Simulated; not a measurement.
# Rh6P4Cu, a composed functional: a self-consistent calculation at fixed positions

Program: an electronic-structure code (development build), plane waves with its own PAW datasets. The cell is a crystal's, with a point defect. It was generated, and needn't be a real material.

## Input

Lengths are in Å, energies in eV and positions fractional. Keys for the starting density, mixing and convergence are left out.

```yaml
crystal:
  lattice:
    - [3.506054, 6.070929, -0.001726]
    - [-3.50082, 6.067908, 0.001347]
    - [-0.001539, -0.00011, 3.506888]
  atoms:
    - { symbol: Rh, position: [0.191401, 0.611974, 0.487151] }
    - { symbol: Rh, position: [0.616974, 0.205096, 0.506619] }
    - { symbol: Rh, position: [0.184262, 0.194938, 0.510104] }
    - { symbol: Rh, position: [0.544618, 0.917267, 0.015864] }
    - { symbol: Rh, position: [0.934694, 0.513511, 0.014183] }
    - { symbol: Rh, position: [0.505153, 0.547959, 0.969094] }
    - { symbol: P, position: [0.346264, 0.316034, 0.990337] }
    - { symbol: Cu, position: [0.013337, 0.989853, 0.020285] }
    - { symbol: P, position: [0.813604, 0.37918, 0.496754] }
    - { symbol: P, position: [0.359584, 0.817481, 0.490208] }
    - { symbol: P, position: [0.791639, 0.82774, 0.495525] }
kpoints:
  mp_grid: { grid: [3, 3, 5], shift: [0.0, 0.5, 0.5] }
magnetization:
  spin_polarized: false
scf:
  occupations: { method: cold, width: 0.0301 }
  lower_state_search: "off"
hamiltonian:
  pseudopotentials: { kind: paw }
  xc: { exchange: { slater: 0.66, rpw86: 0.34 }, correlation: lda }
basis:
  ecutwfc: 420
```

## Result

- Free energy: -47704.6804 eV per cell, -4336.7891 eV per atom (its zero depends on the PAW datasets)
- Energy extrapolated to zero smearing: -47704.6807 eV per cell
- Valence electrons: 141
- k-points at the start of the run: 23
- Spin: not polarised

Electrons near each atom are the smooth valence density's integral over a sphere (radii in Å: Rh 1.40, P 1.39, Cu 1.40). The spheres may overlap, only waves up to 11 Å⁻¹ are summed, and the values aren't ionic charges.

| Atom | Electrons |
|---|---|
| Rh 1 | 16.60 |
| Rh 2 | 16.70 |
| Rh 3 | 16.69 |
| Rh 4 | 16.71 |
| Rh 5 | 16.63 |
| Rh 6 | 16.69 |
| P 7 | 5.32 |
| Cu 8 | 18.29 |
| P 9 | 5.27 |
| P 10 | 5.22 |
| P 11 | 5.09 |

Long-wave Fourier components of the smooth valence density, as its integral over the cell times exp(-iG·r), in electrons:

| h k l | d, Å | Re | Im |
|---|---|---|---|
| 1 0 0 | 6.071 | 0.08 | -7.40 |
| 1 1 0 | 6.069 | 1.88 | 2.54 |
| 0 1 0 | 6.066 | -1.83 | -3.76 |
| 0 0 1 | 3.507 | 10.5 | -1.75 |
| 2 1 0 | 3.505 | -2.50 | -6.27 |
| 1 -1 0 | 3.503 | -0.64 | 3.86 |
| 1 2 0 | 3.503 | -0.18 | 0.34 |
| 1 0 -1 | 3.038 | 2.05 | 19.9 |
| 0 1 1 | 3.037 | 5.46 | 17.4 |
| 1 1 -1 | 3.037 | 1.54 | -20.1 |
| 1 1 1 | 3.036 | 3.12 | -17.2 |
| 1 0 1 | 3.036 | 2.20 | 11.4 |
| 2 0 0 | 3.035 | 23.7 | -21.4 |
| 0 1 -1 | 3.035 | 1.47 | 23.2 |

This state isn't known to be the ground state.
